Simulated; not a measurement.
# Be8Sb6, PBE: a self-consistent calculation at fixed positions

Program: an electronic-structure code (development build), plane waves with its own PAW datasets. The cell is a known structure type with other elements put in, then strained and with its atoms displaced. It was generated, and needn't be a real material.

## Input

Lengths are in Å, energies in eV and positions fractional. Keys for the starting density, mixing and convergence are left out.

```yaml
crystal:
  lattice:
    - [0.016074, 3.614849, 0.009752]
    - [6.73921, -1.777546, 0.035209]
    - [1.957504, -0.01612, -9.286987]
  atoms:
    - { symbol: Be, position: [0.728216, 0.310096, 0.546456] }
    - { symbol: Sb, position: [0.847902, 0.65357, 0.678233] }
    - { symbol: Be, position: [0.438174, 0.854196, 0.719961] }
    - { symbol: Sb, position: [0.354687, 0.756151, 0.984438] }
    - { symbol: Be, position: [0.983836, 0.985242, 0.496399] }
    - { symbol: Be, position: [0.505324, 0.090546, 0.329089] }
    - { symbol: Sb, position: [0.620364, 0.305407, 0.006838] }
    - { symbol: Be, position: [0.422137, 0.745054, 0.454565] }
    - { symbol: Sb, position: [0.945573, 0.840452, 0.266577] }
    - { symbol: Sb, position: [0.210372, 0.359809, 0.344624] }
    - { symbol: Sb, position: [0.985703, 0.125978, 0.741725] }
    - { symbol: Be, position: [0.987636, 0.973171, 0.994703] }
    - { symbol: Be, position: [0.192802, 0.445834, 0.81479] }
    - { symbol: Be, position: [0.874912, 0.584292, 0.157826] }
kpoints:
  mp_grid: { grid: [5, 3, 2], shift: [0.5, 0.0, 0.0] }
magnetization:
  spin_polarized: false
scf:
  occupations: { method: gaussian, width: 0.2612 }
  lower_state_search: "off"
hamiltonian:
  pseudopotentials: { kind: paw }
  xc: pbe
basis:
  ecutwfc: 420
```

## Result

- Free energy: -39640.2289 eV per cell, -2831.4449 eV per atom (its zero depends on the PAW datasets)
- Energy extrapolated to zero smearing: -39640.1465 eV per cell
- Valence electrons: 106
- k-points at the start of the run: 16
- Spin: not polarised

Electrons near each atom are the smooth valence density's integral over a sphere (radii in Å: Be 1.31, Sb 1.40). The spheres may overlap, only waves up to 11 Å⁻¹ are summed, and the values aren't ionic charges.

| Atom | Electrons |
|---|---|
| Be 1 | 1.68 |
| Sb 2 | 13.42 |
| Be 3 | 2.15 |
| Sb 4 | 13.39 |
| Be 5 | 1.85 |
| Be 6 | 1.86 |
| Sb 7 | 13.09 |
| Be 8 | 1.75 |
| Sb 9 | 13.40 |
| Sb 10 | 13.24 |
| Sb 11 | 13.35 |
| Be 12 | 2.09 |
| Be 13 | 2.00 |
| Be 14 | 2.13 |

Long-wave Fourier components of the smooth valence density, as its integral over the cell times exp(-iG·r), in electrons:

| h k l | d, Å | Re | Im |
|---|---|---|---|
| 0 0 1 | 9.298 | 8.97 | 2.18 |
| 0 1 0 | 6.610 | -1.61 | 4.36 |
| 0 1 1 | 5.984 | 1.70 | 3.43 |
| 0 1 -1 | 4.940 | 0.85 | -0.63 |
| 0 0 2 | 4.649 | -10.3 | 4.65 |
| 0 1 2 | 4.222 | 1.08 | -3.16 |
| 1 0 0 | 3.495 | 14.4 | 1.73 |
| 0 1 -2 | 3.488 | -16.7 | -3.07 |
| 1 -1 0 | 3.478 | 10.4 | -2.81 |
| 0 2 1 | 3.332 | 19.5 | 6.40 |
| 1 0 1 | 3.325 | -26.9 | 3.31 |
| 1 -1 -1 | 3.321 | -14.8 | 0.00 |
| 0 2 0 | 3.305 | -25.0 | 7.21 |
| 1 0 -1 | 3.221 | -5.94 | -3.05 |

This state isn't known to be the ground state.
